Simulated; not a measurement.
# Pb4As2O6Cl4, PBE: a self-consistent calculation at fixed positions

Program: an electronic-structure code (development build), plane waves with its own PAW datasets. The cell is strained, with displaced atoms. It was generated, and needn't be a real material.

## Input

Lengths are in Å, energies in eV and positions fractional. Keys for the starting density, mixing and convergence are left out.

```yaml
crystal:
  lattice:
    - [6.452011, -0.009568, 0.008275]
    - [-0.008247, 5.576759, 0.002896]
    - [-0.100647, 0.005038, 9.383132]
  atoms:
    - { symbol: Pb, position: [0.300156, 0.260594, 0.452224] }
    - { symbol: Pb, position: [0.745992, 0.753798, 0.542932] }
    - { symbol: Pb, position: [0.524975, 0.237674, 0.847081] }
    - { symbol: Pb, position: [0.535497, 0.7805, 0.14215] }
    - { symbol: As, position: [0.774231, 0.248882, 0.321935] }
    - { symbol: As, position: [0.215367, 0.724243, 0.687515] }
    - { symbol: O, position: [0.747014, 0.261482, 0.140889] }
    - { symbol: O, position: [0.246546, 0.805951, 0.872195] }
    - { symbol: O, position: [0.585127, 0.024004, 0.361732] }
    - { symbol: O, position: [0.417595, 0.506373, 0.656618] }
    - { symbol: O, position: [0.404606, 0.980481, 0.663107] }
    - { symbol: O, position: [0.575901, 0.490736, 0.335308] }
    - { symbol: Cl, position: [0.264503, 0.247207, 0.10988] }
    - { symbol: Cl, position: [0.754046, 0.710019, 0.898084] }
    - { symbol: Cl, position: [0.897624, 0.237415, 0.673622] }
    - { symbol: Cl, position: [0.080727, 0.75291, 0.321348] }
kpoints:
  mp_grid: { grid: [3, 3, 2], shift: [0.0, 0.5, 0.5] }
magnetization:
  spin_polarized: false
scf:
  occupations: { method: fermi_dirac }
  lower_state_search: "off"
hamiltonian:
  pseudopotentials: { kind: paw }
  xc: pbe
basis:
  ecutwfc: 420
```

## Result

- Free energy: -65060.7687 eV per cell, -4066.2980 eV per atom (its zero depends on the PAW datasets)
- Energy extrapolated to zero smearing: -65060.6000 eV per cell
- Valence electrons: 150
- k-points at the start of the run: 9
- Spin: not polarised

Electrons near each atom are the smooth valence density's integral over a sphere (radii in Å: Pb 1.40, As 1.40, O 0.95, Cl 1.28). The spheres may overlap, only waves up to 11 Å⁻¹ are summed, and the values aren't ionic charges.

| Atom | Electrons |
|---|---|
| Pb 1 | 11.80 |
| Pb 2 | 11.75 |
| Pb 3 | 11.77 |
| Pb 4 | 11.75 |
| As 5 | 15.24 |
| As 6 | 14.85 |
| O 7 | 5.62 |
| O 8 | 5.51 |
| O 9 | 5.70 |
| O 10 | 5.67 |
| O 11 | 5.60 |
| O 12 | 5.63 |
| Cl 13 | 6.10 |
| Cl 14 | 6.15 |
| Cl 15 | 6.17 |
| Cl 16 | 6.15 |

Long-wave Fourier components of the smooth valence density, as its integral over the cell times exp(-iG·r), in electrons:

| h k l | d, Å | Re | Im |
|---|---|---|---|
| 0 0 1 | 9.383 | -21.5 | 0.18 |
| 1 0 0 | 6.452 | -31.7 | 5.31 |
| 0 1 0 | 5.577 | 1.18 | -1.09 |
| 1 0 -1 | 5.340 | -27.4 | -0.59 |
| 1 0 1 | 5.293 | 17.1 | 1.90 |
| 0 1 1 | 4.796 | -16.0 | 0.80 |
| 0 1 -1 | 4.792 | 20.3 | 2.32 |
| 0 0 2 | 4.692 | -17.5 | 1.16 |
| 1 -1 0 | 4.225 | -12.0 | -5.31 |
| 1 1 0 | 4.213 | 8.24 | 4.96 |
| 1 -1 -1 | 3.863 | -14.7 | 1.51 |
| 1 1 -1 | 3.851 | 11.0 | -9.83 |
| 1 -1 1 | 3.843 | 3.41 | -4.31 |
| 1 1 1 | 3.836 | -5.40 | -3.65 |

This state isn't known to be the ground state.
